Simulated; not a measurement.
# O6B2Bi6, r2SCAN: a self-consistent calculation at fixed positions

Program: an electronic-structure code (development build), plane waves with its own PAW datasets. The cell is a known structure type with other elements put in, at an estimated volume. It was generated, and needn't be a real material.

## Input

Lengths are in Å, energies in eV and positions fractional. Keys for the starting density, mixing and convergence are left out.

```yaml
crystal:
  lattice:
    - [9.317867, 0.0, 0.0]
    - [-4.658934, 8.069514, 0.0]
    - [0.0, 0.0, 3.792447]
  atoms:
    - { symbol: O, position: [0.5695, 0.1593, 0.25] }
    - { symbol: O, position: [0.4102, 0.5695, 0.75] }
    - { symbol: O, position: [0.8407, 0.4102, 0.25] }
    - { symbol: O, position: [0.4305, 0.8407, 0.75] }
    - { symbol: O, position: [0.5898, 0.4305, 0.25] }
    - { symbol: O, position: [0.1593, 0.5898, 0.75] }
    - { symbol: B, position: [0.6667, 0.3333, 0.25] }
    - { symbol: B, position: [0.3334, 0.6667, 0.75] }
    - { symbol: Bi, position: [0.2963, 0.3551, 0.25] }
    - { symbol: Bi, position: [0.9412, 0.2963, 0.75] }
    - { symbol: Bi, position: [0.6449, 0.9412, 0.25] }
    - { symbol: Bi, position: [0.7037, 0.6449, 0.75] }
    - { symbol: Bi, position: [0.0588, 0.7037, 0.25] }
    - { symbol: Bi, position: [0.3551, 0.0588, 0.75] }
kpoints:
  mp_grid: { grid: [3, 3, 5], shift: [0.0, 0.0, 0.5] }
magnetization:
  spin_polarized: false
scf:
  occupations: { method: fermi_dirac }
  lower_state_search: "off"
hamiltonian:
  pseudopotentials: { kind: paw }
  xc: r2scan
basis:
  ecutwfc: 500
```

## Result

- Free energy: -78188.3815 eV per cell, -5584.8844 eV per atom (its zero depends on the PAW datasets)
- Energy extrapolated to zero smearing: -78188.3076 eV per cell
- Valence electrons: 132
- k-points at the start of the run: 15
- Spin: not polarised

Electrons near each atom are the smooth valence density's integral over a sphere (radii in Å: O 0.95, B 1.15, Bi 1.40). The spheres may overlap, only waves up to 11 Å⁻¹ are summed, and the values aren't ionic charges.

| Atom | Electrons |
|---|---|
| O 1 | 5.81 |
| O 2 | 5.81 |
| O 3 | 5.81 |
| O 4 | 5.81 |
| O 5 | 5.81 |
| O 6 | 5.81 |
| B 7 | 4.93 |
| B 8 | 4.93 |
| Bi 9 | 12.59 |
| Bi 10 | 12.59 |
| Bi 11 | 12.59 |
| Bi 12 | 12.59 |
| Bi 13 | 12.59 |
| Bi 14 | 12.59 |

Long-wave Fourier components of the smooth valence density, as its integral over the cell times exp(-iG·r), in electrons:

| h k l | d, Å | Re | Im |
|---|---|---|---|
| 0 1 0 | 8.069 | -15.6 | 0.00 |
| 1 -1 0 | 8.069 | -15.7 | 0.00 |
| 1 0 0 | 8.069 | -15.7 | 0.00 |
| 1 -2 0 | 4.659 | -17.0 | 0.00 |
| 1 1 0 | 4.659 | -17.0 | 0.00 |
| 2 -1 0 | 4.659 | -17.0 | 0.00 |
| 0 2 0 | 4.035 | -2.21 | 0.00 |
| 2 -2 0 | 4.035 | -2.20 | 0.00 |
| 2 0 0 | 4.035 | -2.20 | 0.00 |
| 0 1 1 | 3.432 | -10.5 | 0.00 |
| 0 1 -1 | 3.432 | 10.5 | 0.00 |
| 1 -1 1 | 3.432 | -10.5 | 0.00 |
| 1 -1 -1 | 3.432 | 10.5 | 0.00 |
| 1 0 1 | 3.432 | 10.5 | 0.00 |

This state isn't known to be the ground state.
